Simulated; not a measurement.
# F5PdZn, PBE with spin-orbit coupling: a self-consistent calculation at fixed positions

Program: an electronic-structure code (development build), plane waves with its own PAW datasets. The cell is a crystal's, with a point defect. It was generated, and needn't be a real material.

## Input

Lengths are in Å, energies in eV and positions fractional. Keys for the starting density, mixing and convergence are left out.

```yaml
crystal:
  lattice:
    - [2.446504, 4.300917, -0.047689]
    - [-2.428535, 4.290543, 0.023006]
    - [-0.071162, -2.876957, 4.618101]
  atoms:
    - { symbol: F, position: [0.223664, 0.618456, 0.773029] }
    - { symbol: F, position: [0.911395, 0.218047, 0.744501] }
    - { symbol: F, position: [0.748526, 0.397234, 0.214063] }
    - { symbol: F, position: [0.092376, 0.733408, 0.185408] }
    - { symbol: F, position: [0.37842, 0.092155, 0.219859] }
    - { symbol: Pd, position: [0.982245, 0.011534, 0.989791], spin: 1, spin_axis: [-0.01308, -0.52872, 0.8487] }
    - { symbol: Zn, position: [0.511537, 0.459323, 0.450461] }
kpoints:
  mp_grid: { grid: [5, 5, 4], shift: [0.5, 0.0, 0.5] }
magnetization:
  noncollinear: true
  spin_orbit: true
scf:
  occupations: { method: fermi_dirac }
hamiltonian:
  pseudopotentials: { kind: paw_fr }
  xc: pbe
basis:
  ecutwfc: 420
```

## Result

- Free energy: -14331.5167 eV per cell, -2047.3595 eV per atom (its zero depends on the PAW datasets)
- Energy extrapolated to zero smearing: -14331.5132 eV per cell
- Valence electrons: 65
- k-points at the start of the run: 100
- Spin: spinor wavefunctions
- Total spin moment of the cell: about (0.3, 0.7, 0.6) μB

Electrons near each atom are the smooth valence density's integral over a sphere (radii in Å: F 0.96, Pd 1.40, Zn 1.40). The spheres may overlap, only waves up to 11 Å⁻¹ are summed, and the values aren't ionic charges. The spin moments are the program's own, under a smooth weight round each atom that overlaps its neighbours', so an atom can show some of a neighbour's spin and they needn't add up to the total.

| Atom | Electrons | Spin moment (x, y, z), μB |
|---|---|---|
| F 1 | 6.71 | 0.02, 0.04, 0.03 |
| F 2 | 6.77 | 0.02, 0.04, 0.03 |
| F 3 | 6.77 | 0.01, 0.04, 0.03 |
| F 4 | 6.77 | 0.02, 0.04, 0.04 |
| F 5 | 6.76 | 0.08, 0.16, 0.13 |
| Pd 6 | 18.51 | 0.20, 0.40, 0.33 |
| Zn 7 | 11.35 | 0.01, 0.02, 0.02 |

Long-wave Fourier components of the smooth valence density, as its integral over the cell times exp(-iG·r), in electrons:

| h k l | d, Å | Re | Im |
|---|---|---|---|
| 0 0 1 | 4.608 | 10.9 | -7.76 |
| 1 1 -1 | 4.109 | 6.97 | -4.72 |
| 0 1 0 | 4.072 | 0.74 | -6.22 |
| 1 0 0 | 4.028 | 11.0 | -2.11 |
| 1 0 -1 | 3.664 | 20.9 | -10.2 |
| 1 1 0 | 3.639 | 29.6 | 2.38 |
| 0 1 -1 | 3.574 | 20.0 | 2.31 |
| 0 1 1 | 2.706 | 16.8 | 3.18 |
| 1 1 -2 | 2.700 | 11.9 | -2.61 |
| 1 0 1 | 2.645 | 19.8 | 7.17 |
| 2 1 -1 | 2.474 | 8.43 | 2.81 |
| 1 2 -1 | 2.465 | 3.09 | -4.34 |
| 1 -1 0 | 2.437 | 4.06 | -5.47 |
| 1 0 -2 | 2.347 | -1.10 | 8.63 |

This state isn't known to be the ground state.
